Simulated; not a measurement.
# CsTa3O10Ca2, PBE: a self-consistent calculation at fixed positions

Program: an electronic-structure code (development build), plane waves with its own PAW datasets. The cell is strained, with displaced atoms. It was generated, and needn't be a real material.

## Input

Lengths are in Å, energies in eV and positions fractional. Keys for the starting density, mixing and convergence are left out.

```yaml
crystal:
  lattice:
    - [3.85667244, -0.01958668, 0.01404587]
    - [-0.01958668, 3.87654148, 0.00922691]
    - [0.05542123, 0.03640689, 15.38360528]
  atoms:
    - { symbol: Cs, position: [0.48414811, 0.4970524, 0.50137356] }
    - { symbol: Ta, position: [0.98877455, 0.0138841, 0.00066827] }
    - { symbol: Ta, position: [0.99662397, 0.98641076, 0.27833527] }
    - { symbol: Ta, position: [0.00412084, 0.01279302, 0.72511666] }
    - { symbol: O, position: [0.01008425, 0.49323651, 0.25429329] }
    - { symbol: O, position: [0.49429099, 0.99700396, 0.25266233] }
    - { symbol: O, position: [0.00747508, 0.49437055, 0.74205514] }
    - { symbol: O, position: [0.50318275, 0.99226776, 0.7430027] }
    - { symbol: O, position: [0.00106403, 0.99430144, 0.12558692] }
    - { symbol: O, position: [0.00522712, 0.99793268, 0.87682447] }
    - { symbol: O, position: [0.98304497, 0.99509852, 0.39033747] }
    - { symbol: O, position: [0.99832005, 0.00086405, 0.61139829] }
    - { symbol: Ca, position: [0.49243565, 0.50286576, 0.14592025] }
    - { symbol: Ca, position: [0.49706658, 0.49684987, 0.85231821] }
    - { symbol: O, position: [0.0139396, 0.5031575, 0.0025435] }
    - { symbol: O, position: [0.49325534, 0.99694407, 0.00097395] }
kpoints:
  mp_grid: { grid: [5, 5, 2], shift: [0.0, 0.0, 0.0] }
magnetization:
  spin_polarized: false
scf:
  occupations: { method: fermi_dirac }
  lower_state_search: "off"
hamiltonian:
  pseudopotentials: { kind: paw }
  xc: pbe
basis:
  ecutwfc: 420
```

## Result

- Free energy: -44796.2035 eV per cell, -2799.7627 eV per atom (its zero depends on the PAW datasets)
- Energy extrapolated to zero smearing: -44796.2035 eV per cell
- Valence electrons: 128
- k-points at the start of the run: 26
- Spin: not polarised

Electrons near each atom are the smooth valence density's integral over a sphere (radii in Å: Cs 1.40, Ta 1.40, O 0.95, Ca 1.40). The spheres may overlap, only waves up to 11 Å⁻¹ are summed, and the values aren't ionic charges.

| Atom | Electrons |
|---|---|
| Cs 1 | 6.70 |
| Ta 2 | 12.47 |
| Ta 3 | 12.41 |
| Ta 4 | 12.47 |
| O 5 | 5.83 |
| O 6 | 5.83 |
| O 7 | 5.85 |
| O 8 | 5.85 |
| O 9 | 5.76 |
| O 10 | 5.77 |
| O 11 | 5.81 |
| O 12 | 5.77 |
| Ca 13 | 8.38 |
| Ca 14 | 8.37 |
| O 15 | 5.85 |
| O 16 | 5.86 |

Long-wave Fourier components of the smooth valence density, as its integral over the cell times exp(-iG·r), in electrons:

| h k l | d, Å | Re | Im |
|---|---|---|---|
| 0 0 1 | 15.383 | 21.8 | -0.04 |
| 0 0 2 | 7.692 | -16.8 | -0.72 |
| 0 0 3 | 5.128 | 9.80 | -0.71 |
| 0 1 0 | 3.876 | 27.3 | -0.25 |
| 1 0 0 | 3.856 | 27.2 | -1.27 |
| 0 0 4 | 3.846 | 24.5 | 0.00 |
| 0 1 1 | 3.763 | 2.73 | -0.40 |
| 0 1 -1 | 3.755 | -0.35 | -0.34 |
| 1 0 1 | 3.747 | 1.24 | -0.64 |
| 1 0 -1 | 3.734 | 0.73 | -0.40 |
| 0 1 2 | 3.468 | -5.41 | -0.10 |
| 1 0 2 | 3.458 | -5.80 | 0.62 |
| 0 1 -2 | 3.455 | -4.93 | -0.85 |
| 1 0 -2 | 3.437 | -4.49 | 0.15 |

This state isn't known to be the ground state.
